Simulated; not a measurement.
# Sn4Nb4Rh4, PBE: a self-consistent calculation at fixed positions

Program: an electronic-structure code (development build), plane waves with its own PAW datasets. The cell is strained, with displaced atoms. It was generated, and needn't be a real material.

## Input

Lengths are in Å, energies in eV and positions fractional. Keys for the starting density, mixing and convergence are left out.

```yaml
crystal:
  lattice:
    - [-3.052061, -0.016516, 3.083481]
    - [2.980602, -6.246004, 3.045053]
    - [2.925653, 6.158023, 2.92404]
  atoms:
    - { symbol: Sn, position: [0.998737, 0.112679, 0.365548] }
    - { symbol: Sn, position: [0.987231, 0.633514, 0.884339] }
    - { symbol: Sn, position: [0.496177, 0.126278, 0.884965] }
    - { symbol: Sn, position: [0.487798, 0.617606, 0.37083] }
    - { symbol: Nb, position: [0.004934, 0.993422, 0.00889] }
    - { symbol: Nb, position: [0.015041, 0.503456, 0.498243] }
    - { symbol: Nb, position: [0.486754, 0.00723, 0.494846] }
    - { symbol: Nb, position: [0.515168, 0.508021, 0.004442] }
    - { symbol: Rh, position: [0.999836, 0.241249, 0.766132] }
    - { symbol: Rh, position: [0.984993, 0.745668, 0.254945] }
    - { symbol: Rh, position: [0.504951, 0.244382, 0.236685] }
    - { symbol: Rh, position: [0.457037, 0.746699, 0.743714] }
kpoints:
  mp_grid: { grid: [4, 3, 3], shift: [0.5, 0.0, 0.5] }
magnetization:
  spin_polarized: false
scf:
  occupations: { method: fermi_dirac }
  lower_state_search: "off"
hamiltonian:
  pseudopotentials: { kind: paw }
  xc: pbe
basis:
  ecutwfc: 420
```

## Result

- Free energy: -67911.5549 eV per cell, -5659.2962 eV per atom (its zero depends on the PAW datasets)
- Energy extrapolated to zero smearing: -67911.3431 eV per cell
- Valence electrons: 176
- k-points at the start of the run: 18
- Spin: not polarised

Electrons near each atom are the smooth valence density's integral over a sphere (radii in Å: Sn 1.40, Nb 1.40, Rh 1.40). The spheres may overlap, only waves up to 11 Å⁻¹ are summed, and the values aren't ionic charges.

| Atom | Electrons |
|---|---|
| Sn 1 | 12.97 |
| Sn 2 | 12.95 |
| Sn 3 | 12.96 |
| Sn 4 | 12.98 |
| Nb 5 | 11.52 |
| Nb 6 | 11.35 |
| Nb 7 | 11.34 |
| Nb 8 | 11.42 |
| Rh 9 | 16.30 |
| Rh 10 | 16.45 |
| Rh 11 | 16.45 |
| Rh 12 | 16.38 |

Long-wave Fourier components of the smooth valence density, as the integral over the cell of the density times exp(-iG·r), in electrons:

| h k l | d, Å | Re | Im |
|---|---|---|---|
| 0 1 0 | 7.019 | 1.33 | 1.46 |
| 0 0 1 | 6.887 | 3.58 | -3.28 |
| 0 1 -1 | 6.201 | 0.80 | -2.47 |
| 1 0 0 | 4.338 | 0.50 | -3.10 |
| 0 1 1 | 4.198 | 0.22 | -2.70 |
| 0 2 -1 | 3.739 | -2.90 | 2.89 |
| 1 1 0 | 3.712 | 3.82 | 1.20 |
| 0 1 -2 | 3.679 | -1.11 | 0.14 |
| 1 0 1 | 3.678 | 4.54 | 3.13 |
| 1 -1 0 | 3.669 | -0.82 | -3.14 |
| 1 0 -1 | 3.664 | -3.46 | 2.86 |
| 1 1 -1 | 3.567 | -18.9 | 29.9 |
| 1 -1 1 | 3.542 | -15.4 | -40.1 |
| 0 2 0 | 3.510 | -15.5 | -41.2 |

This state isn't known to be the ground state.
